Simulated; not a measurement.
# Nb2P2S2, a composed functional: a self-consistent calculation at fixed positions

Program: an electronic-structure code (development build), plane waves with its own PAW datasets. The cell is a known structure type with other elements put in, then strained and with its atoms displaced. It was generated, and needn't be a real material.

## Input

Lengths are in Å, energies in eV and positions fractional. Keys for the starting density, mixing and convergence are left out.

```yaml
crystal:
  lattice:
    - [0.003612, 0.002542, 4.773981]
    - [3.41335, -0.004462, 0.002594]
    - [1.696924, 6.055697, -2.382443]
  atoms:
    - { symbol: Nb, position: [0.620941, 0.877352, 0.236227], spin: 1.0 }
    - { symbol: Nb, position: [0.390563, 0.109844, 0.758873], spin: 1.0 }
    - { symbol: P, position: [0.218186, 0.490256, 0.002004] }
    - { symbol: P, position: [0.789824, 0.509678, 0.003522] }
    - { symbol: S, position: [0.207896, 0.812842, 0.406213] }
    - { symbol: S, position: [0.794719, 0.211735, 0.584669] }
kpoints:
  mp_grid: { grid: [2, 3, 2], shift: [0, 0, 0] }
magnetization:
  spin_polarized: true
scf:
  occupations: { method: fermi_dirac }
hamiltonian:
  pseudopotentials: { kind: paw }
  xc:
    exchange: pbe
    correlation: pbe
    exx: { coeff: 0.315, omega: 0.165 }
basis:
  ecutwfc: 420
```

## Result

The hybrid ran on the mesh above. Its free energy and density were then corrected to a 4×6×3 mesh, by adding the change that a PBE run showed between the two meshes.

- Free energy: -12432.7581 eV per cell, -2072.1264 eV per atom (its zero depends on the PAW datasets)
- Valence electrons: 48
- k-points at the start of the run: 8
- Spin: collinear
- Total spin moment of the cell: about -0.5 μB

Electrons near each atom are the smooth valence density's integral over a sphere (radii in Å: Nb 1.40, P 1.39, S 1.32). The spheres may overlap, only waves up to 11 Å⁻¹ are summed, and the values aren't ionic charges. The spin moments are the program's own, from other spheres that don't overlap.

| Atom | Electrons | Spin moment, μB |
|---|---|---|
| Nb 1 | 11.30 | -0.12 |
| Nb 2 | 11.25 | -0.16 |
| P 3 | 5.00 | 0.00 |
| P 4 | 5.04 | 0.00 |
| S 5 | 5.41 | -0.03 |
| S 6 | 5.41 | -0.03 |

Long-wave Fourier components of the smooth valence density, as its integral over the cell times exp(-iG·r), in electrons:

| h k l | d, Å | Re | Im |
|---|---|---|---|
| 0 0 1 | 6.059 | 0.98 | -0.35 |
| 1 0 0 | 4.443 | -10.4 | 0.46 |
| 1 0 -1 | 4.440 | -9.65 | 0.58 |
| 0 1 0 | 3.288 | 8.65 | 0.32 |
| 0 1 1 | 3.283 | 7.81 | 0.60 |
| 1 0 1 | 3.085 | 4.90 | -0.28 |
| 1 0 -2 | 3.082 | 5.36 | -0.32 |
| 0 0 2 | 3.030 | -7.35 | -0.41 |
| 1 1 0 | 2.779 | -8.59 | -0.42 |
| 1 -1 -1 | 2.775 | -8.11 | 1.32 |
| 0 1 -1 | 2.611 | -12.1 | 0.12 |
| 0 1 2 | 2.604 | -12.2 | -0.38 |
| 1 1 -1 | 2.527 | -4.31 | 0.34 |
| 1 -1 0 | 2.525 | -4.66 | -0.10 |

This state isn't known to be the ground state.
